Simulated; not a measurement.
# Li4Cl4Ga8, r2SCAN: a self-consistent calculation at fixed positions

Program: an electronic-structure code (development build), plane waves with its own PAW datasets. The cell is a known structure type with other elements put in, at an estimated volume. It was generated, and needn't be a real material.

## Input

Lengths are in Å, energies in eV and positions fractional. Keys for the starting density, mixing and convergence are left out.

```yaml
crystal:
  lattice:
    - [5.273768, 0.0, 0.0]
    - [0.0, 5.273768, 0.0]
    - [0.0, 0.0, 11.500597]
  atoms:
    - { symbol: Li, position: [0.25, 0.75, 0.25] }
    - { symbol: Li, position: [0.75, 0.25, 0.75] }
    - { symbol: Li, position: [0.75, 0.25, 0.25] }
    - { symbol: Li, position: [0.25, 0.75, 0.75] }
    - { symbol: Cl, position: [0.75, 0.75, 0.0696] }
    - { symbol: Cl, position: [0.75, 0.75, 0.5696] }
    - { symbol: Cl, position: [0.25, 0.25, 0.4304] }
    - { symbol: Cl, position: [0.25, 0.25, 0.9304] }
    - { symbol: Ga, position: [0.5565, 0.5565, 0.1575] }
    - { symbol: Ga, position: [0.9435, 0.5565, 0.6575] }
    - { symbol: Ga, position: [0.9435, 0.9435, 0.1575] }
    - { symbol: Ga, position: [0.5565, 0.9435, 0.6575] }
    - { symbol: Ga, position: [0.0565, 0.4435, 0.3425] }
    - { symbol: Ga, position: [0.4435, 0.4435, 0.8425] }
    - { symbol: Ga, position: [0.4435, 0.0565, 0.3425] }
    - { symbol: Ga, position: [0.0565, 0.0565, 0.8425] }
kpoints:
  mp_grid: { grid: [4, 4, 2], shift: [0.0, 0.0, 0.0] }
magnetization:
  spin_polarized: false
scf:
  occupations: { method: fermi_dirac, width: 0.0662 }
  lower_state_search: "off"
hamiltonian:
  pseudopotentials: { kind: paw }
  xc: r2scan
basis:
  ecutwfc: 500
```

## Result

- Free energy: -35445.2014 eV per cell, -2215.3251 eV per atom (its zero depends on the PAW datasets)
- Energy extrapolated to zero smearing: -35445.1733 eV per cell
- Valence electrons: 144
- k-points at the start of the run: 12
- Spin: not polarised

Electrons near each atom are the smooth valence density's integral over a sphere (radii in Å: Li 1.40, Cl 1.28, Ga 1.40). The spheres may overlap, only waves up to 11 Å⁻¹ are summed, and the values aren't ionic charges.

| Atom | Electrons |
|---|---|
| Li 1 | 3.64 |
| Li 2 | 3.64 |
| Li 3 | 3.64 |
| Li 4 | 3.64 |
| Cl 5 | 7.25 |
| Cl 6 | 7.25 |
| Cl 7 | 7.25 |
| Cl 8 | 7.25 |
| Ga 9 | 12.93 |
| Ga 10 | 12.93 |
| Ga 11 | 12.93 |
| Ga 12 | 12.93 |
| Ga 13 | 12.93 |
| Ga 14 | 12.93 |
| Ga 15 | 12.93 |
| Ga 16 | 12.93 |

Long-wave Fourier components of the smooth valence density, as its integral over the cell times exp(-iG·r), in electrons:

| h k l | d, Å | Re | Im |
|---|---|---|---|
| 0 0 2 | 5.750 | -32.7 | 0.00 |
| 0 1 2 | 3.887 | 39.7 | 0.00 |
| 0 1 -2 | 3.887 | -39.7 | 0.00 |
| 1 0 2 | 3.887 | 39.7 | 0.00 |
| 1 0 -2 | 3.887 | -39.7 | 0.00 |
| 1 1 0 | 3.729 | -18.2 | 0.00 |
| 1 -1 0 | 3.729 | 18.2 | 0.00 |
| 1 1 1 | 3.547 | 37.8 | 0.00 |
| 1 1 -1 | 3.547 | 37.8 | 0.00 |
| 1 -1 1 | 3.547 | 37.8 | 0.00 |
| 1 -1 -1 | 3.547 | 37.8 | 0.00 |
| 1 1 2 | 3.129 | -13.6 | 0.00 |
| 1 1 -2 | 3.129 | -13.6 | 0.00 |
| 1 -1 2 | 3.129 | 13.6 | 0.00 |

This state isn't known to be the ground state.
